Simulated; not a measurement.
# Cu2O4Cr2, PBE +U: a self-consistent calculation at fixed positions

Program: an electronic-structure code (development build), plane waves with its own PAW datasets. The cell is strained, with displaced atoms. It was generated, and needn't be a real material.

## Input

Lengths are in Å, energies in eV and positions fractional. Keys for the starting density, mixing and convergence are left out.

```yaml
crystal:
  lattice:
    - [2.820755, -0.091921, -0.066885]
    - [-1.489983, 2.56217, -0.101186]
    - [-0.256384, -0.595896, 12.040935]
  atoms:
    - { symbol: Cu, position: [0.320483, 0.659784, 0.248657], spin: 1.0 }
    - { symbol: Cu, position: [0.659603, 0.325745, 0.751368], spin: -1.0 }
    - { symbol: O, position: [0.299692, 0.612091, 0.083629], spin: 0.0 }
    - { symbol: O, position: [0.639175, 0.332074, 0.595582], spin: 0.0 }
    - { symbol: O, position: [0.345151, 0.741291, 0.40809], spin: 0.0 }
    - { symbol: O, position: [0.707795, 0.441145, 0.904695], spin: 0.0 }
    - { symbol: Cr, position: [0.966748, 0.974892, 0.016939], spin: 3.0 }
    - { symbol: Cr, position: [0.011254, 0.073355, 0.509364], spin: -3.0 }
kpoints:
  mp_grid: { grid: [7, 7, 2], shift: [0.5, 0.5, 0.0] }
magnetization:
  spin_polarized: true
scf:
  occupations: { method: fermi_dirac, width: 0.0806 }
hamiltonian:
  pseudopotentials: { kind: paw }
  xc: pbe
  hubbard:
    projectors: all-electron-ortho-atomic
    sites:
      - { species: Cr, l: d, u_eff: 5.02 }
      - { species: Cu, l: d, u_eff: 1.31 }
basis:
  ecutwfc: 420
```

## Result

- Free energy: -22267.5665 eV per cell, -2783.4458 eV per atom (its zero depends on the PAW datasets)
- Energy extrapolated to zero smearing: -22267.5664 eV per cell
- Valence electrons: 90
- k-points at the start of the run: 50
- Spin: collinear
- Total spin moment of the cell: about 0.0 μB

Electrons near each atom are the smooth valence density's integral over a sphere (radii in Å: Cu 1.40, O 0.95, Cr 1.40). The spheres may overlap, only waves up to 11 Å⁻¹ are summed, and the values aren't ionic charges. The spin moments are the program's own, from other spheres that don't overlap.

| Atom | Electrons | Spin moment, μB |
|---|---|---|
| Cu 1 | 18.61 | 0.01 |
| Cu 2 | 18.88 | 0.00 |
| O 3 | 5.94 | -0.03 |
| O 4 | 5.86 | 0.03 |
| O 5 | 5.73 | 0.06 |
| O 6 | 5.74 | -0.02 |
| Cr 7 | 14.91 | 2.17 |
| Cr 8 | 14.40 | -2.26 |

Long-wave Fourier components of the smooth valence density, as its integral over the cell times exp(-iG·r), in electrons:

| h k l | d, Å | Re | Im |
|---|---|---|---|
| 0 0 1 | 11.980 | 0.43 | -0.13 |
| 0 0 2 | 5.990 | -1.76 | -3.66 |
| 0 0 3 | 3.994 | -0.39 | -1.66 |
| 0 0 4 | 2.995 | 34.6 | -6.47 |
| 1 -1 0 | 2.527 | -4.34 | 1.76 |
| 0 1 -1 | 2.502 | -32.6 | 6.44 |
| 0 1 0 | 2.502 | -6.58 | -1.31 |
| 1 -1 1 | 2.477 | 32.2 | -0.29 |
| 1 -1 -1 | 2.468 | -27.0 | -3.06 |
| 0 1 -2 | 2.400 | 26.9 | 1.05 |
| 0 1 1 | 2.399 | 25.4 | 4.47 |
| 0 0 5 | 2.396 | 0.70 | -3.45 |
| 1 0 0 | 2.385 | -3.54 | 0.10 |
| 1 0 -1 | 2.381 | 31.0 | 4.18 |

This state isn't known to be the ground state.
